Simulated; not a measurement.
# B6Er3C3, PBE: a self-consistent calculation at fixed positions

Program: an electronic-structure code (development build), plane waves with its own PAW datasets. The cell is a known structure type with other elements put in, then strained and with its atoms displaced. It was generated, and needn't be a real material.

## Input

Lengths are in Å, energies in eV and positions fractional. Keys for the starting density, mixing and convergence are left out.

```yaml
crystal:
  lattice:
    - [3.177706, 1.776012, 3.632032]
    - [-3.133201, 1.760124, 3.6009]
    - [0.008493, -3.495068, 3.595574]
  atoms:
    - { symbol: B, position: [0.728066, 0.25131, 0.535973] }
    - { symbol: B, position: [0.508668, 0.800582, 0.237012] }
    - { symbol: B, position: [0.252549, 0.486586, 0.772664] }
    - { symbol: B, position: [0.240599, 0.758115, 0.472649] }
    - { symbol: B, position: [0.494761, 0.250798, 0.800257] }
    - { symbol: B, position: [0.792022, 0.495754, 0.245874] }
    - { symbol: Er, position: [0.016938, 0.985855, 0.072742] }
    - { symbol: C, position: [0.036713, 0.990731, 0.482486] }
    - { symbol: C, position: [0.514503, 0.982303, 0.004414] }
    - { symbol: C, position: [0.029865, 0.486898, 0.970534] }
    - { symbol: Er, position: [0.306478, 0.322717, 0.302842] }
    - { symbol: Er, position: [0.706392, 0.65842, 0.677639] }
kpoints:
  mp_grid: { grid: [4, 4, 4], shift: [0.0, 0.0, 0.5] }
magnetization:
  spin_polarized: false
scf:
  occupations: { method: fermi_dirac }
  lower_state_search: "off"
hamiltonian:
  pseudopotentials: { kind: paw }
  xc: pbe
basis:
  ecutwfc: 420
```

## Result

- Free energy: -37945.5825 eV per cell, -3162.1319 eV per atom (its zero depends on the PAW datasets)
- Energy extrapolated to zero smearing: -37944.9426 eV per cell
- Valence electrons: 96
- k-points at the start of the run: 32
- Spin: not polarised

Electrons near each atom are the smooth valence density's integral over a sphere (radii in Å: B 1.15, Er 1.40, C 1.06). The spheres may overlap, only waves up to 11 Å⁻¹ are summed, and the values aren't ionic charges.

| Atom | Electrons |
|---|---|
| B 1 | 3.45 |
| B 2 | 4.17 |
| B 3 | 4.26 |
| B 4 | 3.99 |
| B 5 | 4.11 |
| B 6 | 3.45 |
| Er 7 | 20.38 |
| C 8 | 4.26 |
| C 9 | 4.51 |
| C 10 | 4.43 |
| Er 11 | 20.42 |
| Er 12 | 20.40 |

Long-wave Fourier components of the smooth valence density, as its integral over the cell times exp(-iG·r), in electrons:

| h k l | d, Å | Re | Im |
|---|---|---|---|
| 1 0 0 | 4.874 | 5.89 | -2.64 |
| 0 1 0 | 4.824 | -0.31 | 0.43 |
| 0 0 1 | 4.719 | 2.43 | -8.77 |
| 1 0 1 | 3.832 | -11.7 | -9.57 |
| 0 1 1 | 3.808 | -3.38 | -10.7 |
| 1 1 0 | 3.788 | -6.27 | -0.50 |
| 1 1 1 | 3.609 | 25.6 | -3.54 |
| 1 -1 0 | 3.155 | 37.9 | -5.84 |
| 1 0 -1 | 3.073 | 37.8 | 2.44 |
| 0 1 -1 | 3.060 | 35.6 | 8.51 |
| 1 -1 -1 | 2.623 | -5.46 | 7.41 |
| 1 -1 1 | 2.623 | 1.67 | -5.77 |
| 1 1 -1 | 2.562 | -2.95 | 6.72 |
| 2 0 0 | 2.437 | -4.38 | -2.90 |

This state isn't known to be the ground state.
